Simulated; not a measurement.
# C4B4Ho2, a composed functional +U: a self-consistent calculation at fixed positions

Program: an electronic-structure code (development build), plane waves with its own PAW datasets. The cell is a known structure type with other elements put in, at an estimated volume. It was generated, and needn't be a real material.

## Input

Lengths are in Å, energies in eV and positions fractional. Keys for the starting density, mixing and convergence are left out.

```yaml
crystal:
  lattice:
    - [5.258765, 0.0, 0.0]
    - [0.0, 5.258765, 0.0]
    - [0.0, 0.0, 3.486811]
  atoms:
    - { symbol: C, position: [0.163, 0.663, 0.5] }
    - { symbol: C, position: [0.337, 0.163, 0.5] }
    - { symbol: C, position: [0.837, 0.337, 0.5] }
    - { symbol: C, position: [0.663, 0.837, 0.5] }
    - { symbol: B, position: [0.364, 0.864, 0.5] }
    - { symbol: B, position: [0.136, 0.364, 0.5] }
    - { symbol: B, position: [0.636, 0.136, 0.5] }
    - { symbol: B, position: [0.864, 0.636, 0.5] }
    - { symbol: Ho, position: [0.0, 0.0, 0.0] }
    - { symbol: Ho, position: [0.5, 0.5, 0.0] }
kpoints:
  mp_grid: { grid: [4, 4, 5], shift: [0.0, 0.0, 0.5] }
magnetization:
  spin_polarized: false
scf:
  occupations: { method: fermi_dirac }
hamiltonian:
  pseudopotentials: { kind: paw }
  xc:
    exchange: { pbe: { weight: 1.0, kappa: 1.277, mu: 0.1986 } }
    correlation: { pbe: { weight: 1.0, beta: 0.047 } }
  hubbard:
    projectors: all-electron-ortho-atomic
    sites: [{ species: C, l: p, u_eff: 3.37 }]
total_charge: -2
basis:
  ecutwfc: 420
```

## Result

- Free energy: -24217.0613 eV per cell, -2421.7061 eV per atom (its zero depends on the PAW datasets)
- Energy extrapolated to zero smearing: -24216.4960 eV per cell
- Valence electrons: 72
- k-points at the start of the run: 18
- Spin: not polarised

Electrons near each atom are the smooth valence density's integral over a sphere (radii in Å: C 1.06, B 1.15, Ho 1.40). The spheres may overlap, only waves up to 11 Å⁻¹ are summed, and the values aren't ionic charges.

| Atom | Electrons |
|---|---|
| C 1 | 4.53 |
| C 2 | 4.53 |
| C 3 | 4.53 |
| C 4 | 4.53 |
| B 5 | 4.10 |
| B 6 | 4.10 |
| B 7 | 4.10 |
| B 8 | 4.10 |
| Ho 9 | 19.45 |
| Ho 10 | 19.45 |

Eigenvalues of the Hubbard occupation matrices (for one spin):

- C 1 2p: 0.57 0.58 0.60
- C 2 2p: 0.57 0.58 0.60
- C 3 2p: 0.57 0.58 0.60
- C 4 2p: 0.57 0.58 0.60

Long-wave Fourier components of the smooth valence density, as its integral over the cell times exp(-iG·r), in electrons:

| h k l | d, Å | Re | Im |
|---|---|---|---|
| 1 1 0 | 3.719 | 24.8 | 0.00 |
| 1 -1 0 | 3.719 | 24.8 | 0.00 |
| 0 0 1 | 3.487 | 12.1 | 0.00 |
| 0 2 0 | 2.629 | 20.0 | 0.00 |
| 2 0 0 | 2.629 | 20.0 | 0.00 |
| 1 1 1 | 2.543 | 28.1 | 0.00 |
| 1 1 -1 | 2.543 | 28.1 | 0.00 |
| 1 -1 1 | 2.543 | 28.1 | 0.00 |
| 1 -1 -1 | 2.543 | 28.1 | 0.00 |
| 1 2 0 | 2.352 | -2.81 | 0.00 |
| 1 -2 0 | 2.352 | 2.81 | 0.00 |
| 2 1 0 | 2.352 | 2.81 | 0.00 |
| 2 -1 0 | 2.352 | -2.81 | 0.00 |
| 0 2 1 | 2.099 | 23.1 | 0.00 |

This state isn't known to be the ground state.
